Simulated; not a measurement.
# Tl2Se4Nb2, PBE with spin-orbit coupling: a self-consistent calculation at fixed positions

Program: an electronic-structure code (development build), plane waves with its own PAW datasets. The cell is a known structure type with other elements put in, then strained and with its atoms displaced. It was generated, and needn't be a real material.

## Input

Lengths are in Å, energies in eV and positions fractional. Keys for the starting density, mixing and convergence are left out.

```yaml
crystal:
  lattice:
    - [0.010145, 0.003628, 6.494349]
    - [4.166604, -4.151924, 3.251364]
    - [4.149263, 4.144729, -3.238321]
  atoms:
    - { symbol: Tl, position: [0.248414, 0.006103, 0.998548] }
    - { symbol: Tl, position: [0.755628, 4.0e-05, 0.001523] }
    - { symbol: Se, position: [0.66455, 0.501661, 0.830214] }
    - { symbol: Se, position: [0.16446, 0.164735, 0.506837] }
    - { symbol: Se, position: [0.33595, 0.497977, 0.165761] }
    - { symbol: Se, position: [0.83566, 0.832702, 0.504796] }
    - { symbol: Nb, position: [0.750964, 0.50274, 0.507554], spin: 1, spin_axis: [0.61935, 0.61867, -0.48338] }
    - { symbol: Nb, position: [0.248879, 0.49618, 0.494088], spin: 1, spin_axis: [0.61935, 0.61867, -0.48338] }
kpoints:
  mp_grid: { grid: [4, 3, 3], shift: [0.5, 0.0, 0.5] }
magnetization:
  noncollinear: true
  spin_orbit: true
scf:
  occupations: { method: gaussian, width: 0.0542 }
hamiltonian:
  pseudopotentials: { kind: paw_fr }
  xc: pbe
basis:
  ecutwfc: 420
```

## Result

- Free energy: -53946.8350 eV per cell, -6743.3544 eV per atom (its zero depends on the PAW datasets)
- Energy extrapolated to zero smearing: -53946.8330 eV per cell
- Valence electrons: 116
- k-points at the start of the run: 36
- Spin: spinor wavefunctions
- Total spin moment of the cell: about (1.0, -0.3, 0.3) μB

Electrons near each atom are the smooth valence density's integral over a sphere (radii in Å: Tl 1.40, Se 1.40, Nb 1.40). The spheres may overlap, only waves up to 11 Å⁻¹ are summed, and the values aren't ionic charges. The spin moments are the program's own, under a smooth weight round each atom that overlaps its neighbours', so an atom can show some of a neighbour's spin and they needn't add up to the total.

| Atom | Electrons | Spin moment (x, y, z), μB |
|---|---|---|
| Tl 1 | 11.15 | -0.01, 0.00, 0.00 |
| Tl 2 | 11.15 | -0.01, 0.00, 0.00 |
| Se 3 | 15.10 | -0.01, 0.00, 0.00 |
| Se 4 | 15.07 | 0.00, 0.00, 0.00 |
| Se 5 | 15.08 | -0.01, 0.00, 0.00 |
| Se 6 | 15.08 | 0.00, 0.00, 0.00 |
| Nb 7 | 11.33 | 0.32, -0.08, 0.08 |
| Nb 8 | 11.30 | 0.35, -0.09, 0.09 |

Long-wave Fourier components of the smooth valence density, as its integral over the cell times exp(-iG·r), in electrons:

| h k l | d, Å | Re | Im |
|---|---|---|---|
| 0 1 0 | 5.880 | -14.1 | -0.40 |
| 0 0 1 | 5.870 | -14.4 | 1.33 |
| 1 1 0 | 5.126 | 0.06 | -0.11 |
| 1 0 0 | 5.118 | 0.57 | 0.01 |
| 1 1 -1 | 5.112 | -1.12 | 0.77 |
| 1 0 -1 | 5.111 | 0.31 | -0.72 |
| 0 1 1 | 4.158 | 10.2 | -0.20 |
| 0 1 -1 | 4.150 | 10.4 | -0.63 |
| 2 1 -1 | 3.247 | 16.2 | 1.19 |
| 1 2 0 | 3.231 | -33.6 | -0.35 |
| 1 1 1 | 3.229 | 35.2 | -0.05 |
| 1 2 -1 | 3.226 | 34.1 | 1.07 |
| 1 0 1 | 3.225 | -34.6 | 0.17 |
| 1 -1 -1 | 3.225 | -34.2 | -0.47 |

This state isn't known to be the ground state.
